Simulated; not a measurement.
# Sb4Yb4Pd4, PBE: a self-consistent calculation at fixed positions

Program: an electronic-structure code (development build), plane waves with its own PAW datasets. The cell matches entry 7222616 of the Crystallography Open Database, at 0.997 times its volume per atom.

## Input

Lengths are in Å, energies in eV and positions fractional. Keys for the starting density, mixing and convergence are left out.

```yaml
crystal:
  lattice:
    - [7.248518, 0.0, 0.0]
    - [0.0, 4.578274, 0.0]
    - [0.0, 0.0, 7.845901]
  atoms:
    - { symbol: Sb, position: [0.2923, 0.25, 0.4059] }
    - { symbol: Sb, position: [0.2077, 0.75, 0.9059] }
    - { symbol: Sb, position: [0.7923, 0.25, 0.0941] }
    - { symbol: Sb, position: [0.7077, 0.75, 0.5941] }
    - { symbol: Yb, position: [0.9969, 0.25, 0.7067] }
    - { symbol: Yb, position: [0.5031, 0.75, 0.2067] }
    - { symbol: Yb, position: [0.4969, 0.25, 0.7933] }
    - { symbol: Yb, position: [0.0031, 0.75, 0.2933] }
    - { symbol: Pd, position: [0.1859, 0.25, 0.0785] }
    - { symbol: Pd, position: [0.3141, 0.75, 0.5785] }
    - { symbol: Pd, position: [0.6859, 0.25, 0.4215] }
    - { symbol: Pd, position: [0.8141, 0.75, 0.9215] }
kpoints:
  mp_grid: { grid: [3, 4, 3], shift: [0.0, 0.5, 0.0] }
magnetization:
  spin_polarized: false
scf:
  occupations: { method: fermi_dirac }
  lower_state_search: "off"
hamiltonian:
  pseudopotentials: { kind: paw }
  xc: pbe
basis:
  ecutwfc: 420
```

## Result

- Free energy: -109020.8954 eV per cell, -9085.0746 eV per atom (its zero depends on the PAW datasets)
- Energy extrapolated to zero smearing: -109020.6408 eV per cell
- Valence electrons: 228
- k-points at the start of the run: 8
- Spin: not polarised

Electrons near each atom are the smooth valence density's integral over a sphere (radii in Å: Sb 1.40, Yb 1.40, Pd 1.40). The spheres may overlap, only waves up to 11 Å⁻¹ are summed, and the values aren't ionic charges.

| Atom | Electrons |
|---|---|
| Sb 1 | 13.31 |
| Sb 2 | 13.31 |
| Sb 3 | 13.31 |
| Sb 4 | 13.31 |
| Yb 5 | 22.04 |
| Yb 6 | 22.04 |
| Yb 7 | 22.04 |
| Yb 8 | 22.04 |
| Pd 9 | 17.43 |
| Pd 10 | 17.43 |
| Pd 11 | 17.43 |
| Pd 12 | 17.43 |

Long-wave Fourier components of the smooth valence density, as its integral over the cell times exp(-iG·r), in electrons:

| h k l | d, Å | Re | Im |
|---|---|---|---|
| 1 0 1 | 5.324 | 9.95 | 0.00 |
| 1 0 -1 | 5.324 | 9.95 | 0.00 |
| 0 1 1 | 3.954 | 22.1 | 0.00 |
| 0 1 -1 | 3.954 | -22.1 | 0.00 |
| 0 0 2 | 3.923 | -17.4 | 0.00 |
| 2 0 0 | 3.624 | 0.40 | 0.00 |
| 1 1 1 | 3.471 | -10.5 | 0.00 |
| 1 1 -1 | 3.471 | -10.5 | 0.00 |
| 1 -1 1 | 3.471 | 10.5 | 0.00 |
| 1 -1 -1 | 3.471 | 10.5 | 0.00 |
| 1 0 2 | 3.450 | -3.49 | 0.00 |
| 1 0 -2 | 3.450 | 3.49 | 0.00 |
| 2 0 1 | 3.290 | -8.81 | 0.00 |
| 2 0 -1 | 3.290 | 8.81 | 0.00 |

This state isn't known to be the ground state.
